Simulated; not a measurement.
# S4AlP, PBE: a self-consistent calculation at fixed positions

Program: an electronic-structure code (development build), plane waves with its own PAW datasets. The cell is a known structure type with other elements put in, at an estimated volume. It was generated, and needn't be a real material.

## Input

Lengths are in Å, energies in eV and positions fractional. Keys for the starting density, mixing and convergence are left out.

```yaml
crystal:
  lattice:
    - [0.0, 5.446666, 0.0]
    - [5.446666, 0.0, 0.0]
    - [2.723333, 2.723333, -4.386974]
  atoms:
    - { symbol: S, position: [0.3691, 0.4359, 0.7396] }
    - { symbol: S, position: [0.5641, 0.1087, 0.2604] }
    - { symbol: S, position: [0.8913, 0.8245, 0.7396] }
    - { symbol: S, position: [0.1755, 0.6309, 0.2604] }
    - { symbol: Al, position: [0.0, 0.0, 0.0] }
    - { symbol: P, position: [0.25, 0.75, 0.5] }
kpoints:
  mp_grid: { grid: [4, 4, 4], shift: [0.0, 0.0, 0.5] }
magnetization:
  spin_polarized: false
scf:
  occupations: { method: fermi_dirac, width: 0.0638 }
  lower_state_search: "off"
hamiltonian:
  pseudopotentials: { kind: paw }
  xc: pbe
basis:
  ecutwfc: 420
```

## Result

- Free energy: -4904.1883 eV per cell, -817.3647 eV per atom (its zero depends on the PAW datasets)
- Energy extrapolated to zero smearing: -4904.1883 eV per cell
- Valence electrons: 32
- k-points at the start of the run: 12
- Spin: not polarised

Electrons near each atom are the smooth valence density's integral over a sphere (radii in Å: S 1.32, Al 1.40, P 1.39). The spheres may overlap, only waves up to 11 Å⁻¹ are summed, and the values aren't ionic charges.

| Atom | Electrons |
|---|---|
| S 1 | 5.53 |
| S 2 | 5.53 |
| S 3 | 5.53 |
| S 4 | 5.53 |
| Al 5 | 2.05 |
| P 6 | 6.06 |

Long-wave Fourier components of the smooth valence density, as the integral over the cell of the density times exp(-iG·r), in electrons:

| h k l | d, Å | Re | Im |
|---|---|---|---|
| 0 1 0 | 4.628 | -0.28 | 5.62 |
| 0 1 1 | 4.628 | -0.28 | -5.62 |
| 1 0 0 | 4.628 | -0.28 | -5.62 |
| 1 0 1 | 4.628 | -0.28 | 5.62 |
| 0 0 1 | 4.387 | -2.83 | 0.00 |
| 1 1 1 | 3.851 | -1.94 | 0.00 |
| 1 -1 0 | 3.851 | -1.94 | 0.00 |
| 1 1 0 | 2.894 | 1.93 | 9.26 |
| 1 1 2 | 2.894 | 1.93 | -9.26 |
| 1 -1 1 | 2.894 | 1.93 | 9.26 |
| 1 -1 -1 | 2.894 | 1.93 | -9.26 |
| 0 2 1 | 2.723 | -6.07 | 0.00 |
| 2 0 1 | 2.723 | -6.07 | 0.00 |
| 0 1 2 | 2.577 | 0.94 | -0.07 |

This state isn't known to be the ground state.
